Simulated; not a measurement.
# Cu4S2O10, a composed functional: a self-consistent calculation at fixed positions

Program: an electronic-structure code (development build), plane waves with its own PAW datasets. The cell is strained, with displaced atoms. It was generated, and needn't be a real material.

## Input

Lengths are in Å, energies in eV and positions fractional. Keys for the starting density, mixing and convergence are left out.

```yaml
crystal:
  lattice:
    - [4.745805, 3.166757, 0.03598]
    - [4.787202, -3.228142, -0.00285]
    - [-0.611115, -3.233188, -6.460073]
  atoms:
    - { symbol: Cu, position: [0.491332, 0.993687, 0.990119] }
    - { symbol: Cu, position: [0.959024, 0.541737, 0.98809] }
    - { symbol: Cu, position: [0.833894, 0.08024, 0.783288] }
    - { symbol: Cu, position: [0.140553, 0.925096, 0.215961] }
    - { symbol: S, position: [0.287984, 0.605582, 0.681861] }
    - { symbol: S, position: [0.705614, 0.392667, 0.318701] }
    - { symbol: O, position: [0.496963, 0.679925, 0.796381] }
    - { symbol: O, position: [0.504974, 0.279529, 0.226763] }
    - { symbol: O, position: [0.815052, 0.309006, 0.536818] }
    - { symbol: O, position: [0.15279, 0.697111, 0.45554] }
    - { symbol: O, position: [0.124206, 0.158084, 0.987217] }
    - { symbol: O, position: [0.86045, 0.854344, 0.017714] }
    - { symbol: O, position: [0.402925, 0.311399, 0.746626] }
    - { symbol: O, position: [0.945353, 0.335496, 0.236297] }
    - { symbol: O, position: [0.547651, 0.693473, 0.256804] }
    - { symbol: O, position: [0.06229, 0.672938, 0.76766] }
kpoints:
  mp_grid: { grid: [4, 4, 3], shift: [0.0, 0.5, 0.0] }
magnetization:
  spin_polarized: false
scf:
  occupations: { method: fermi_dirac, width: 0.064 }
  lower_state_search: "off"
hamiltonian:
  pseudopotentials: { kind: paw }
  xc:
    exchange: { pbe: { weight: 1.0, kappa: 1.063, mu: 0.2775 } }
    correlation: pbe
basis:
  ecutwfc: 420
```

## Result

- Free energy: -34158.0523 eV per cell, -2134.8783 eV per atom (its zero depends on the PAW datasets)
- Energy extrapolated to zero smearing: -34157.9942 eV per cell
- Valence electrons: 148
- k-points at the start of the run: 24
- Spin: not polarised

Electrons near each atom are the smooth valence density's integral over a sphere (radii in Å: Cu 1.40, S 1.32, O 0.95). The spheres may overlap, only waves up to 11 Å⁻¹ are summed, and the values aren't ionic charges.

| Atom | Electrons |
|---|---|
| Cu 1 | 18.75 |
| Cu 2 | 19.11 |
| Cu 3 | 18.77 |
| Cu 4 | 18.90 |
| S 5 | 9.88 |
| S 6 | 9.43 |
| O 7 | 5.93 |
| O 8 | 5.80 |
| O 9 | 6.06 |
| O 10 | 5.98 |
| O 11 | 5.64 |
| O 12 | 5.78 |
| O 13 | 5.97 |
| O 14 | 5.78 |
| O 15 | 5.91 |
| O 16 | 5.88 |

Long-wave Fourier components of the smooth valence density, as its integral over the cell times exp(-iG·r), in electrons:

| h k l | d, Å | Re | Im |
|---|---|---|---|
| 0 0 1 | 6.438 | 42.2 | 1.79 |
| 0 1 0 | 5.013 | 14.0 | 4.05 |
| 1 0 -1 | 4.993 | 18.4 | 4.70 |
| 0 1 1 | 4.851 | 22.7 | 3.67 |
| 1 0 0 | 4.766 | 18.7 | 4.04 |
| 1 1 0 | 4.742 | 8.26 | 1.58 |
| 1 1 -1 | 4.017 | -10.2 | 0.95 |
| 1 1 1 | 3.646 | -59.1 | -4.76 |
| 1 0 -2 | 3.441 | 12.2 | 5.57 |
| 0 1 -1 | 3.424 | 10.4 | 6.32 |
| 0 1 2 | 3.271 | -9.19 | 3.45 |
| 1 0 1 | 3.224 | -8.81 | 1.60 |
| 0 0 2 | 3.219 | -10.5 | 5.72 |
| 1 -1 -1 | 3.197 | 20.8 | -2.79 |

This state isn't known to be the ground state.
